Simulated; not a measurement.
# B2Se2, PBE: a self-consistent calculation at fixed positions

Program: an electronic-structure code (development build), plane waves with its own PAW datasets. The cell is a known structure type with other elements put in, at an estimated volume. It was generated, and needn't be a real material.

## Input

Lengths are in Å, energies in eV and positions fractional. Keys for the starting density, mixing and convergence are left out.

```yaml
crystal:
  lattice:
    - [1.678096, 2.906542, 0.0]
    - [-1.678096, 2.906542, 0.0]
    - [0.0, 0.0, 8.718173]
  atoms:
    - { symbol: B, position: [0.0, 0.0, 0.5] }
    - { symbol: B, position: [0.3333, 0.3334, 0.0] }
    - { symbol: Se, position: [0.0, 0.0, 0.0] }
    - { symbol: Se, position: [0.3333, 0.3334, 0.5] }
kpoints:
  mp_grid: { grid: [6, 6, 2], shift: [0.0, 0.0, 0.5] }
magnetization:
  spin_polarized: false
scf:
  occupations: { method: fermi_dirac }
  lower_state_search: "off"
hamiltonian:
  pseudopotentials: { kind: paw }
  xc: pbe
basis:
  ecutwfc: 420
```

## Result

- Free energy: -11246.1083 eV per cell, -2811.5271 eV per atom (its zero depends on the PAW datasets)
- Energy extrapolated to zero smearing: -11246.0538 eV per cell
- Valence electrons: 38
- k-points at the start of the run: 13
- Spin: not polarised

Electrons near each atom are the smooth valence density's integral over a sphere (radii in Å: B 1.15, Se 1.40). The spheres may overlap, only waves up to 11 Å⁻¹ are summed, and the values aren't ionic charges.

| Atom | Electrons |
|---|---|
| B 1 | 3.11 |
| B 2 | 3.11 |
| Se 3 | 15.53 |
| Se 4 | 15.53 |

Long-wave Fourier components of the smooth valence density, as its integral over the cell times exp(-iG·r), in electrons:

| h k l | d, Å | Re | Im |
|---|---|---|---|
| 0 0 2 | 4.359 | 29.8 | 0.00 |
| 0 1 0 | 2.906 | 6.02 | -10.4 |
| 1 1 0 | 2.906 | 6.03 | 10.4 |
| 1 0 0 | 2.906 | 6.03 | -10.4 |
| 0 1 1 | 2.757 | 13.6 | 7.83 |
| 0 1 -1 | 2.757 | 13.6 | 7.83 |
| 1 1 1 | 2.757 | 13.6 | -7.83 |
| 1 1 -1 | 2.757 | 13.6 | -7.83 |
| 1 0 1 | 2.757 | 13.6 | 7.83 |
| 1 0 -1 | 2.757 | 13.6 | 7.83 |
| 0 1 2 | 2.418 | 5.11 | -8.85 |
| 0 1 -2 | 2.418 | 5.11 | -8.85 |
| 1 1 2 | 2.418 | 5.11 | 8.85 |
| 1 1 -2 | 2.418 | 5.11 | 8.85 |

This state isn't known to be the ground state.
